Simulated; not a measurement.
# NiO2Co2, PBE: a self-consistent calculation at fixed positions

Program: an electronic-structure code (development build), plane waves with its own PAW datasets. The cell is a known structure type with other elements put in, then strained and with its atoms displaced. It was generated, and needn't be a real material.

## Input

Lengths are in Å, energies in eV and positions fractional. Keys for the starting density, mixing and convergence are left out.

```yaml
crystal:
  lattice:
    - [-0.012528, 2.58661, 0.029214]
    - [2.242165, -1.304154, -0.008482]
    - [-0.771044, 1.216437, -6.979222]
  atoms:
    - { symbol: Ni, position: [0.078809, 0.020379, 0.007052] }
    - { symbol: O, position: [0.36669, 0.682282, 0.863927] }
    - { symbol: O, position: [0.585102, 0.321976, 0.128382] }
    - { symbol: Co, position: [0.769993, 0.208778, 0.66004] }
    - { symbol: Co, position: [0.127838, 0.776448, 0.367404] }
kpoints:
  mp_grid: { grid: [8, 8, 3], shift: [0.5, 0.0, 0.5] }
magnetization:
  spin_polarized: false
scf:
  occupations: { method: fermi_dirac }
  lower_state_search: "off"
hamiltonian:
  pseudopotentials: { kind: paw }
  xc: pbe
basis:
  ecutwfc: 420
```

## Result

- Free energy: -17217.7063 eV per cell, -3443.5413 eV per atom (its zero depends on the PAW datasets)
- Energy extrapolated to zero smearing: -17217.5703 eV per cell
- Valence electrons: 64
- k-points at the start of the run: 96
- Spin: not polarised

Electrons near each atom are the smooth valence density's integral over a sphere (radii in Å: Ni 1.38, O 0.95, Co 1.39). The spheres may overlap, only waves up to 11 Å⁻¹ are summed, and the values aren't ionic charges.

| Atom | Electrons |
|---|---|
| Ni 1 | 21.79 |
| O 2 | 6.06 |
| O 3 | 6.21 |
| Co 4 | 17.08 |
| Co 5 | 16.80 |

Long-wave Fourier components of the smooth valence density, as its integral over the cell times exp(-iG·r), in electrons:

| h k l | d, Å | Re | Im |
|---|---|---|---|
| 0 0 1 | 6.990 | 5.16 | 1.10 |
| 0 0 2 | 3.495 | 6.63 | -0.12 |
| 0 0 3 | 2.330 | 25.2 | -7.11 |
| 1 -1 1 | 2.231 | 4.32 | -5.75 |
| 1 0 0 | 2.222 | 13.3 | -3.35 |
| 0 1 0 | 2.222 | 12.8 | -1.23 |
| 1 -1 0 | 2.206 | -6.82 | -8.77 |
| 0 1 -1 | 2.189 | -4.72 | -3.51 |
| 1 0 1 | 2.171 | -10.2 | -10.4 |
| 1 0 -1 | 2.068 | 11.7 | -1.97 |
| 1 -1 2 | 2.054 | 19.4 | -4.40 |
| 0 1 1 | 2.052 | 17.2 | -2.41 |
| 1 -1 -1 | 1.996 | 30.5 | 3.66 |
| 0 1 -2 | 1.978 | 32.3 | 2.92 |

This state isn't known to be the ground state.
